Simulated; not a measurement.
# Cl5LuO4Bi2Cd2, r2SCAN: a self-consistent calculation at fixed positions

Program: an electronic-structure code (development build), plane waves with its own PAW datasets. The cell is a stack of two films. It was generated, and needn't be a real material.

## Input

Lengths are in Å, energies in eV and positions fractional. Keys for the starting density, mixing and convergence are left out.

```yaml
crystal:
  lattice:
    - [3.727032, -0.070737, -0.081747]
    - [-0.79875, -7.307471, 0.04374]
    - [-0.226362, -0.033395, 10.593207]
  atoms:
    - { symbol: Cl, position: [0.837182, 0.040638, 0.09467] }
    - { symbol: Lu, position: [0.894169, 0.536067, 0.115877] }
    - { symbol: O, position: [0.325195, 0.375493, 0.095338] }
    - { symbol: O, position: [0.863777, 0.372492, 0.315225] }
    - { symbol: O, position: [0.365942, 0.692887, 0.105594] }
    - { symbol: O, position: [0.836452, 0.681357, 0.324169] }
    - { symbol: Bi, position: [0.36929, 0.247612, 0.316957] }
    - { symbol: Bi, position: [0.37482, 0.81272, 0.315406] }
    - { symbol: Cd, position: [0.060785, 0.869683, 0.595312] }
    - { symbol: Cd, position: [0.582087, 0.973709, 0.848094] }
    - { symbol: Cl, position: [0.443359, 0.580259, 0.539967] }
    - { symbol: Cl, position: [0.962694, 0.690578, 0.796641] }
    - { symbol: Cl, position: [0.691808, 0.133911, 0.665265] }
    - { symbol: Cl, position: [0.230941, 0.223733, 0.914528] }
kpoints:
  mp_grid: { grid: [5, 3, 2], shift: [0.0, 0.5, 0.0] }
magnetization:
  spin_polarized: false
scf:
  occupations: { method: fermi_dirac, width: 0.0391 }
  lower_state_search: "off"
hamiltonian:
  pseudopotentials: { kind: paw }
  xc: r2scan
basis:
  ecutwfc: 500
```

## Result

- Free energy: -63798.1565 eV per cell, -4557.0112 eV per atom (its zero depends on the PAW datasets)
- Energy extrapolated to zero smearing: -63798.1430 eV per cell
- Valence electrons: 154
- k-points at the start of the run: 16
- Spin: not polarised

Electrons near each atom are the smooth valence density's integral over a sphere (radii in Å: Cl 1.28, Lu 1.40, O 0.95, Bi 1.40, Cd 1.40). The spheres may overlap, only waves up to 11 Å⁻¹ are summed, and the values aren't ionic charges.

| Atom | Electrons |
|---|---|
| Cl 1 | 6.19 |
| Lu 2 | 23.10 |
| O 3 | 5.63 |
| O 4 | 5.75 |
| O 5 | 5.67 |
| O 6 | 5.73 |
| Bi 7 | 12.82 |
| Bi 8 | 12.83 |
| Cd 9 | 18.56 |
| Cd 10 | 18.68 |
| Cl 11 | 6.17 |
| Cl 12 | 6.20 |
| Cl 13 | 6.26 |
| Cl 14 | 6.22 |

Long-wave Fourier components of the smooth valence density, as its integral over the cell times exp(-iG·r), in electrons:

| h k l | d, Å | Re | Im |
|---|---|---|---|
| 0 0 1 | 10.585 | 9.79 | -19.4 |
| 0 1 0 | 7.321 | 4.36 | 19.5 |
| 0 1 1 | 6.043 | -17.3 | 27.5 |
| 0 1 -1 | 6.000 | -6.83 | -47.2 |
| 0 0 2 | 5.293 | -14.1 | -11.0 |
| 0 1 2 | 4.305 | 6.48 | 23.8 |
| 0 1 -2 | 4.274 | -18.5 | -21.4 |
| 1 0 0 | 3.710 | 4.46 | 2.78 |
| 0 2 0 | 3.661 | 5.53 | 6.01 |
| 1 0 -1 | 3.549 | 2.91 | 14.1 |
| 0 0 3 | 3.529 | -1.56 | 2.14 |
| 0 2 1 | 3.468 | 19.4 | -2.75 |
| 1 0 1 | 3.456 | -5.90 | 9.19 |
| 0 2 -1 | 3.451 | 25.9 | -26.5 |

This state isn't known to be the ground state.
